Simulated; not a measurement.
# Sr2I7BrLa2, a composed functional: a self-consistent calculation at fixed positions

Program: an electronic-structure code (development build), plane waves with its own PAW datasets. The cell is a crystal's, with a point defect. It was generated, and needn't be a real material.

## Input

Lengths are in Å, energies in eV and positions fractional. Keys for the starting density, mixing and convergence are left out.

```yaml
crystal:
  lattice:
    - [-1.541246, -0.008325, 8.251162]
    - [7.07617, -0.005018, 0.03287]
    - [2.762442, 7.127104, 4.133728]
  atoms:
    - { symbol: Sr, position: [0.390082, 0.638124, 0.185129] }
    - { symbol: Sr, position: [0.621812, 0.312674, 0.756931] }
    - { symbol: I, position: [0.38566, 0.65188, 0.841731] }
    - { symbol: I, position: [0.778586, 0.927194, 0.852518] }
    - { symbol: I, position: [0.645938, 0.380198, 0.114962] }
    - { symbol: I, position: [0.225504, 0.980473, 0.133716] }
    - { symbol: I, position: [0.918687, 0.362029, 0.361237] }
    - { symbol: I, position: [0.684821, 0.741929, 0.33991] }
    - { symbol: I, position: [0.040539, 0.661768, 0.672494] }
    - { symbol: Br, position: [0.336337, 0.248754, 0.579424] }
    - { symbol: La, position: [0.994725, 0.79654, 0.011757] }
    - { symbol: La, position: [0.99129, 0.262089, 0.03474] }
kpoints:
  mp_grid: { grid: [3, 3, 3], shift: [0.5, 0.0, 0.0] }
magnetization:
  spin_polarized: false
scf:
  occupations: { method: fermi_dirac }
  lower_state_search: "off"
hamiltonian:
  pseudopotentials: { kind: paw }
  xc:
    exchange: { pbe: { weight: 1.0, kappa: 0.623, mu: 0.2119 } }
    correlation: lda
basis:
  ecutwfc: 420
```

## Result

- Free energy: -75527.2566 eV per cell, -6293.9381 eV per atom (its zero depends on the PAW datasets)
- Energy extrapolated to zero smearing: -75527.2165 eV per cell
- Valence electrons: 168
- k-points at the start of the run: 14
- Spin: not polarised

Electrons near each atom are the smooth valence density's integral over a sphere (radii in Å: Sr 1.40, I 1.40, Br 1.40, La 1.40). The spheres may overlap, only waves up to 11 Å⁻¹ are summed, and the values aren't ionic charges.

| Atom | Electrons |
|---|---|
| Sr 1 | 8.12 |
| Sr 2 | 7.99 |
| I 3 | 15.24 |
| I 4 | 15.33 |
| I 5 | 15.30 |
| I 6 | 15.32 |
| I 7 | 15.26 |
| I 8 | 15.28 |
| I 9 | 15.21 |
| Br 10 | 6.10 |
| La 11 | 8.51 |
| La 12 | 8.34 |

Long-wave Fourier components of the smooth valence density, as its integral over the cell times exp(-iG·r), in electrons:

| h k l | d, Å | Re | Im |
|---|---|---|---|
| 1 0 0 | 7.154 | 8.66 | 15.7 |
| 1 0 1 | 7.140 | 1.50 | -3.53 |
| 0 0 1 | 7.134 | 29.8 | -6.57 |
| 0 1 0 | 6.261 | -15.9 | 19.2 |
| 0 1 1 | 6.252 | 1.05 | 6.98 |
| 1 -1 0 | 5.865 | -0.70 | -4.82 |
| 1 1 1 | 4.907 | -16.0 | 1.88 |
| 1 -1 -1 | 4.531 | 15.0 | 2.65 |
| 1 -1 1 | 4.530 | -1.45 | -5.82 |
| 2 0 1 | 4.129 | -16.0 | 9.88 |
| 1 0 -1 | 4.125 | -12.1 | -5.13 |
| 1 0 2 | 4.117 | -18.8 | -8.13 |
| 1 1 0 | 4.048 | 16.4 | -7.37 |
| 1 1 2 | 4.038 | -2.42 | -21.8 |

This state isn't known to be the ground state.
